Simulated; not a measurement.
# OsBAl2Ru2, PBE: a self-consistent calculation at fixed positions

Program: an electronic-structure code (development build), plane waves with its own PAW datasets. The cell is a known structure type with other elements put in, at an estimated volume. It was generated, and needn't be a real material.

## Input

Lengths are in Å, energies in eV and positions fractional. Keys for the starting density, mixing and convergence are left out.

```yaml
crystal:
  lattice:
    - [3.905089, 0.0, 0.0]
    - [0.0, 3.905089, 0.0]
    - [0.0, 0.0, 5.250655]
  atoms:
    - { symbol: Os, position: [0.0, 0.0, 0.5] }
    - { symbol: B, position: [0.0, 0.0, 0.0] }
    - { symbol: Al, position: [0.5, 0.5, 0.2537] }
    - { symbol: Al, position: [0.5, 0.5, 0.7463] }
    - { symbol: Ru, position: [0.0, 0.5, 0.0] }
    - { symbol: Ru, position: [0.5, 0.0, 0.0] }
kpoints:
  mp_grid: { grid: [5, 5, 4], shift: [0.0, 0.0, 0.0] }
magnetization:
  spin_polarized: false
scf:
  occupations: { method: tetrahedron }
  lower_state_search: "off"
hamiltonian:
  pseudopotentials: { kind: paw }
  xc: pbe
basis:
  ecutwfc: 420
```

## Result

- Free energy: -24369.9195 eV per cell, -4061.6532 eV per atom (its zero depends on the PAW datasets)
- Valence electrons: 57
- k-points at the start of the run: 18
- Spin: not polarised

Electrons near each atom are the smooth valence density's integral over a sphere (radii in Å: Os 1.40, B 1.15, Al 1.40, Ru 1.40). The spheres may overlap, only waves up to 11 Å⁻¹ are summed, and the values aren't ionic charges.

| Atom | Electrons |
|---|---|
| Os 1 | 14.37 |
| B 2 | 3.76 |
| Al 3 | 2.86 |
| Al 4 | 2.86 |
| Ru 5 | 16.08 |
| Ru 6 | 16.08 |

Long-wave Fourier components of the smooth valence density, as its integral over the cell times exp(-iG·r), in electrons:

| h k l | d, Å | Re | Im |
|---|---|---|---|
| 0 0 1 | 5.251 | 16.0 | 0.00 |
| 0 1 0 | 3.905 | 10.8 | 0.00 |
| 1 0 0 | 3.905 | 10.8 | 0.00 |
| 0 1 1 | 3.134 | -8.07 | 0.00 |
| 0 1 -1 | 3.134 | -8.07 | 0.00 |
| 1 0 1 | 3.134 | -8.07 | 0.00 |
| 1 0 -1 | 3.134 | -8.07 | 0.00 |
| 1 1 0 | 2.761 | -7.86 | 0.00 |
| 1 -1 0 | 2.761 | -7.86 | 0.00 |
| 0 0 2 | 2.625 | 25.5 | 0.00 |
| 1 1 1 | 2.444 | -21.5 | 0.00 |
| 1 1 -1 | 2.444 | -21.5 | 0.00 |
| 1 -1 1 | 2.444 | -21.5 | 0.00 |
| 1 -1 -1 | 2.444 | -21.5 | 0.00 |

This state isn't known to be the ground state.
